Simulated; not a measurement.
# TmSi2Ru2, r2SCAN +U: a self-consistent calculation at fixed positions

Program: an electronic-structure code (development build), plane waves with its own PAW datasets. The cell matches entry 1538177 of the Crystallography Open Database, at 0.965 times its volume per atom.

## Input

Lengths are in Å, energies in eV and positions fractional. Keys for the starting density, mixing and convergence are left out.

```yaml
crystal:
  lattice:
    - [-2.04658667, 2.04658667, 4.67799709]
    - [2.04658667, -2.04658667, 4.67799709]
    - [2.04658667, 2.04658667, -4.67799709]
  atoms:
    - { symbol: Tm, position: [0.0, 0.0, 0.0], spin: 2.0 }
    - { symbol: Si, position: [0.375, 0.375, 0.0] }
    - { symbol: Si, position: [0.625, 0.625, 0.0] }
    - { symbol: Ru, position: [0.75, 0.25, 0.5], spin: 2.0 }
    - { symbol: Ru, position: [0.25, 0.75, 0.5], spin: 2.0 }
kpoints:
  mp_grid: { grid: [5, 5, 6], shift: [0.0, 0.0, 0.0] }
magnetization:
  spin_polarized: true
scf:
  occupations: { method: fermi_dirac }
hamiltonian:
  pseudopotentials: { kind: paw }
  xc: r2scan
  hubbard:
    projectors: all-electron-ortho-atomic
    sites: [{ species: Tm, l: f, u_eff: 6.18 }]
basis:
  ecutwfc: 500
```

## Result

- Free energy: -25986.5324 eV per cell, -5197.3065 eV per atom (its zero depends on the PAW datasets)
- Energy extrapolated to zero smearing: -25986.4958 eV per cell
- Valence electrons: 63
- k-points at the start of the run: 76 (the crystal's symmetry wasn't imposed)
- Spin: collinear
- Total spin moment of the cell: about 2.1 μB

Electrons near each atom are the smooth valence density's integral over a sphere (radii in Å: Tm 1.40, Si 1.40, Ru 1.40). The spheres may overlap, only waves up to 11 Å⁻¹ are summed, and the values aren't ionic charges. The spin moments are the program's own, from other spheres that don't overlap.

| Atom | Electrons | Spin moment, μB |
|---|---|---|
| Tm 1 | 20.68 | 2.04 |
| Si 2 | 4.20 | 0.00 |
| Si 3 | 4.20 | 0.00 |
| Ru 4 | 15.61 | -0.01 |
| Ru 5 | 15.61 | -0.01 |

Eigenvalues of the Hubbard occupation matrices (spin up; spin down):

- Tm 1 4f: 1.00 1.00 1.00 1.00 1.00 1.00 1.00; 0.01 0.01 1.00 1.00 1.00 1.00 1.00

Long-wave Fourier components of the smooth valence density, as its integral over the cell times exp(-iG·r), in electrons:

| h k l | d, Å | Re | Im |
|---|---|---|---|
| 1 1 -1 | 4.678 | -6.84 | 0.00 |
| 0 1 0 | 3.750 | 14.9 | 0.00 |
| 0 1 -1 | 3.750 | 14.9 | 0.00 |
| 1 0 0 | 3.750 | 14.9 | 0.00 |
| 1 0 -1 | 3.750 | 14.9 | 0.00 |
| 0 0 1 | 2.894 | -1.58 | 0.00 |
| 1 -1 0 | 2.894 | -1.58 | 0.00 |
| 1 2 -2 | 2.481 | 14.5 | 0.00 |
| 1 2 -1 | 2.481 | 14.5 | 0.00 |
| 2 1 -1 | 2.481 | 14.5 | 0.00 |
| 2 1 -2 | 2.481 | 14.5 | 0.00 |
| 0 2 -1 | 2.461 | 29.2 | 0.00 |
| 1 1 0 | 2.461 | 29.2 | 0.00 |
| 1 1 -2 | 2.461 | 29.2 | 0.00 |

This state isn't known to be the ground state. An open f shell has many self-consistent states, and a run often ends in a higher one.
